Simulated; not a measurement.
# NiCa2N2, PBE: a self-consistent calculation at fixed positions

Program: an electronic-structure code (development build), plane waves with its own PAW datasets. The cell is strained, with displaced atoms. It was generated, and needn't be a real material.

## Input

Lengths are in Å, energies in eV and positions fractional. Keys for the starting density, mixing and convergence are left out.

```yaml
crystal:
  lattice:
    - [0.047169, 3.681817, -0.062278]
    - [3.558448, 0.047169, 0.020465]
    - [1.767877, 1.970796, -6.097802]
  atoms:
    - { symbol: Ni, position: [0.967834, 0.96602, 0.006319], spin: 2, spin_axis: [0.26594, 0.29646, -0.91727] }
    - { symbol: Ca, position: [0.351445, 0.333364, 0.336116] }
    - { symbol: Ca, position: [0.652186, 0.665565, 0.703377] }
    - { symbol: "N", position: [0.149661, 0.146591, 0.735745] }
    - { symbol: "N", position: [0.828512, 0.835283, 0.287248] }
kpoints:
  mp_grid: { grid: [5, 5, 3], shift: [0.0, 0.5, 0.0] }
magnetization:
  noncollinear: true
  spin_orbit: false
scf:
  occupations: { method: fermi_dirac }
hamiltonian:
  pseudopotentials: { kind: paw }
  xc: pbe
basis:
  ecutwfc: 420
```

## Result

- Free energy: -10244.2804 eV per cell, -2048.8561 eV per atom (its zero depends on the PAW datasets)
- Energy extrapolated to zero smearing: -10244.2500 eV per cell
- Valence electrons: 48
- k-points at the start of the run: 38
- Spin: spinor wavefunctions
- Total spin moment of the cell: about (0.5, 0.5, -1.6) μB

Electrons near each atom are the smooth valence density's integral over a sphere (radii in Å: Ni 1.38, Ca 1.40, N 1.02). The spheres may overlap, only waves up to 11 Å⁻¹ are summed, and the values aren't ionic charges. The spin moments are the program's own, under a smooth weight round each atom that overlaps its neighbours', so an atom can show some of a neighbour's spin and they needn't add up to the total.

| Atom | Electrons | Spin moment (x, y, z), μB |
|---|---|---|
| Ni 1 | 18.81 | 0.25, 0.28, -0.87 |
| Ca 2 | 8.59 | 0.01, 0.02, -0.05 |
| Ca 3 | 8.55 | 0.01, 0.01, -0.04 |
| N 4 | 4.96 | 0.11, 0.12, -0.37 |
| N 5 | 4.89 | 0.10, 0.12, -0.36 |

Long-wave Fourier components of the smooth valence density, as its integral over the cell times exp(-iG·r), in electrons:

| h k l | d, Å | Re | Im |
|---|---|---|---|
| 0 0 1 | 6.074 | 8.41 | 0.27 |
| 1 0 1 | 3.556 | 13.9 | 3.23 |
| 1 0 0 | 3.488 | 10.8 | 3.28 |
| 0 1 0 | 3.425 | 12.0 | 3.27 |
| 0 1 1 | 3.403 | 12.4 | 3.29 |
| 0 0 2 | 3.037 | -0.48 | 1.78 |
| 1 0 2 | 2.771 | 18.0 | -0.70 |
| 0 1 -1 | 2.689 | 16.8 | 3.77 |
| 1 0 -1 | 2.677 | 16.6 | 3.38 |
| 0 1 2 | 2.656 | 17.3 | -0.26 |
| 1 1 1 | 2.592 | 27.2 | 3.58 |
| 1 -1 0 | 2.524 | 27.6 | -0.21 |
| 1 1 2 | 2.397 | 8.01 | 4.85 |
| 1 1 0 | 2.371 | 4.83 | 4.48 |

This state isn't known to be the ground state.
